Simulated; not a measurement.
# P4K8Be2, PBE: a self-consistent calculation at fixed positions

Program: an electronic-structure code (development build), plane waves with its own PAW datasets. The cell is a slab in vacuum. It was generated, and needn't be a real material.

## Input

Lengths are in Å, energies in eV and positions fractional. Keys for the starting density, mixing and convergence are left out.

```yaml
crystal:
  lattice:
    - [8.84578, 0.0, 0.0]
    - [0.030301, 5.322444, 0.0]
    - [0.0, 0.0, 25.32317688]
  atoms:
    - { symbol: P, position: [0.13154, 0.767492, 0.44555633] }
    - { symbol: P, position: [0.901513, 0.340214, 0.61261431] }
    - { symbol: P, position: [0.689067, 0.742974, 0.38187444] }
    - { symbol: P, position: [0.498675, 0.330982, 0.57012479] }
    - { symbol: K, position: [0.068813, 0.27302, 0.37141219] }
    - { symbol: K, position: [0.864349, 0.756942, 0.54678014] }
    - { symbol: K, position: [0.716367, 0.301319, 0.44897023] }
    - { symbol: K, position: [0.498299, 0.797594, 0.6255584] }
    - { symbol: K, position: [0.442526, 0.783143, 0.49254477] }
    - { symbol: K, position: [0.254813, 0.304479, 0.66433911] }
    - { symbol: K, position: [0.359538, 0.739918, 0.33566089] }
    - { symbol: K, position: [0.162449, 0.299352, 0.51999878] }
    - { symbol: Be, position: [0.904562, 0.759099, 0.42045741] }
    - { symbol: Be, position: [0.695962, 0.307958, 0.59372294] }
kpoints:
  mp_grid: { grid: [2, 4, 1], shift: [0.5, 0.5, 0.0] }
magnetization:
  spin_polarized: false
scf:
  occupations: { method: fermi_dirac, width: 0.1396 }
  lower_state_search: "off"
hamiltonian:
  pseudopotentials: { kind: paw }
  xc: pbe
efield:
  axis: 3
  dipole_correction: true
basis:
  ecutwfc: 420
```

## Result

- Free energy: -15511.7531 eV per cell, -1107.9824 eV per atom (its zero depends on the PAW datasets)
- Energy extrapolated to zero smearing: -15511.5984 eV per cell
- Valence electrons: 96
- k-points at the start of the run: 4
- Spin: not polarised

Electrons near each atom are the smooth valence density's integral over a sphere (radii in Å: P 1.39, K 1.40, Be 1.31). The spheres may overlap, only waves up to 11 Å⁻¹ are summed, and the values aren't ionic charges.

| Atom | Electrons |
|---|---|
| P 1 | 4.41 |
| P 2 | 4.47 |
| P 3 | 4.31 |
| P 4 | 4.63 |
| K 5 | 7.83 |
| K 6 | 7.90 |
| K 7 | 7.88 |
| K 8 | 7.89 |
| K 9 | 7.87 |
| K 10 | 7.82 |
| K 11 | 7.82 |
| K 12 | 7.86 |
| Be 13 | 1.87 |
| Be 14 | 2.54 |

Long-wave Fourier components of the smooth valence density, as its integral over the cell times exp(-iG·r), in electrons:

| h k l | d, Å | Re | Im |
|---|---|---|---|
| 0 0 1 | 25.323 | -76.2 | 0.83 |
| 0 0 2 | 12.662 | 32.2 | -1.77 |
| 1 0 0 | 8.846 | -4.28 | -6.93 |
| 0 0 3 | 8.441 | 4.67 | 2.58 |
| 1 0 1 | 8.351 | 2.34 | -2.33 |
| 1 0 -1 | 8.351 | 1.80 | 5.90 |
| 1 0 2 | 7.251 | 2.20 | 14.2 |
| 1 0 -2 | 7.251 | 2.12 | 0.56 |
| 0 0 4 | 6.331 | -14.5 | -2.82 |
| 1 0 3 | 6.107 | -4.30 | -15.1 |
| 1 0 -3 | 6.107 | -3.32 | -2.85 |
| 0 1 0 | 5.322 | -8.60 | 1.80 |
| 0 1 1 | 5.209 | 14.4 | -3.27 |
| 0 1 -1 | 5.209 | -1.31 | -0.24 |

This state isn't known to be the ground state.
